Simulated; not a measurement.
# O, r2SCAN: a self-consistent calculation at fixed positions

Program: an electronic-structure code (development build), plane waves with its own PAW datasets. The system is an isolated atom, molecule or cluster in a periodic box.

## Input

Lengths are in Å, energies in eV and positions fractional. Keys for the starting density, mixing and convergence are left out.

```yaml
crystal:
  lattice:
    - [9.945197, 0.0, 0.0]
    - [0.0, 8.470919, 0.0]
    - [0.0, 0.0, 10.446492]
  atoms:
    - { symbol: O, position: [0.138667, 0.578061, 0.125409] }
kpoints:
  mp_grid: { grid: [1, 1, 1], shift: [0.0, 0.0, 0.0] }
magnetization:
  spin_polarized: false
scf:
  occupations: { method: fermi_dirac }
  lower_state_search: "off"
hamiltonian:
  pseudopotentials: { kind: paw }
  xc: r2scan
basis:
  ecutwfc: 500
```

## Result

- Free energy: -560.6442 eV per cell, -560.6442 eV per atom (its zero depends on the PAW datasets)
- Energy extrapolated to zero smearing: -560.4532 eV per cell
- Valence electrons: 6
- k-points at the start of the run: 1
- Spin: not polarised

Electrons near each atom are the smooth valence density's integral over a sphere (radii in Å: O 0.95). The spheres may overlap, only waves up to 11 Å⁻¹ are summed, and the values aren't ionic charges.

| Atom | Electrons |
|---|---|
| O 1 | 5.02 |

Long-wave Fourier components of the smooth valence density, as its integral over the cell times exp(-iG·r), in electrons:

| h k l | d, Å | Re | Im |
|---|---|---|---|
| 0 0 1 | 10.447 | 4.10 | -4.12 |
| 1 0 0 | 9.945 | 3.73 | -4.43 |
| 0 1 0 | 8.471 | -5.04 | 2.69 |
| 1 0 1 | 7.203 | -0.50 | -5.59 |
| 1 0 -1 | 7.203 | 5.59 | -0.47 |
| 0 1 1 | 6.580 | -1.60 | 5.30 |
| 0 1 -1 | 6.580 | -5.29 | -1.62 |
| 1 1 0 | 6.449 | -1.15 | 5.40 |
| 1 -1 0 | 6.449 | -5.12 | 2.05 |
| 1 1 1 | 5.487 | 2.93 | 4.48 |
| 1 1 -1 | 5.487 | -4.49 | 2.90 |
| 1 -1 1 | 5.487 | -2.09 | 4.92 |
| 1 -1 -1 | 5.487 | -4.91 | -2.12 |
| 0 0 2 | 5.223 | -0.03 | -5.29 |

This state isn't known to be the ground state.
